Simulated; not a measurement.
# Se2Nd2, PBE +U: a self-consistent calculation at fixed positions

Program: an electronic-structure code (development build), plane waves with its own PAW datasets. The cell matches entry 1537356 of the Crystallography Open Database, at 1.042 times its volume per atom.

## Input

Lengths are in Å, energies in eV and positions fractional. Keys for the starting density, mixing and convergence are left out.

```yaml
crystal:
  lattice:
    - [0.0, 5.95932113, 5.95932113]
    - [2.97966056, 0.0, 2.97966056]
    - [2.97966056, 2.97966056, 0.0]
  atoms:
    - { symbol: Se, position: [0.25, 0.5, 0.5] }
    - { symbol: Se, position: [0.75, 0.5, 0.5] }
    - { symbol: Nd, position: [0.0, 0.0, 0.0] }
    - { symbol: Nd, position: [0.5, 0.0, 0.0] }
kpoints:
  mp_grid: { grid: [3, 5, 5], shift: [0.0, 0.5, 0.5] }
magnetization:
  spin_polarized: true
scf:
  occupations: { method: fermi_dirac }
hamiltonian:
  pseudopotentials: { kind: paw }
  xc: pbe
  hubbard:
    projectors: all-electron-ortho-atomic
    sites: [{ species: Nd, l: f, u_eff: 4.36 }]
basis:
  ecutwfc: 420
```

## Result

- Free energy: -25606.5162 eV per cell, -6401.6291 eV per atom (its zero depends on the PAW datasets)
- Energy extrapolated to zero smearing: -25606.4442 eV per cell
- Valence electrons: 60
- k-points at the start of the run: 38 (the crystal's symmetry wasn't imposed)
- Spin: collinear
- Total spin moment of the cell: about 7.2 μB

Electrons near each atom are the smooth valence density's integral over a sphere (radii in Å: Se 1.40, Nd 1.40). The spheres may overlap, only waves up to 11 Å⁻¹ are summed, and the values aren't ionic charges. The spin moments are the program's own, from other spheres that don't overlap.

| Atom | Electrons | Spin moment, μB |
|---|---|---|
| Se 1 | 15.25 | -0.04 |
| Se 2 | 15.25 | -0.04 |
| Nd 3 | 11.59 | 3.42 |
| Nd 4 | 11.59 | 3.42 |

Long-wave Fourier components of the smooth valence density, as its integral over the cell times exp(-iG·r), in electrons:

| h k l | d, Å | Re | Im |
|---|---|---|---|
| 2 0 0 | 3.441 | -8.33 | 0.00 |
| 2 1 1 | 3.441 | -8.33 | 0.00 |
| 0 0 1 | 3.441 | -8.33 | 0.00 |
| 0 1 0 | 3.441 | -8.33 | 0.00 |
| 2 0 1 | 2.980 | 34.9 | 0.00 |
| 2 1 0 | 2.980 | 34.9 | 0.00 |
| 0 1 1 | 2.980 | 34.9 | 0.00 |
| 4 1 1 | 2.107 | 23.7 | 0.00 |
| 2 0 -1 | 2.107 | 23.7 | 0.00 |
| 2 -1 0 | 2.107 | 23.7 | 0.00 |
| 0 1 -1 | 2.107 | 23.7 | 0.00 |
| 2 1 2 | 2.107 | 23.7 | 0.00 |
| 2 2 1 | 2.107 | 23.7 | 0.00 |
| 4 0 1 | 1.797 | -8.98 | 0.00 |

This state isn't known to be the ground state. An open f shell has many self-consistent states, and a run often ends in a higher one.
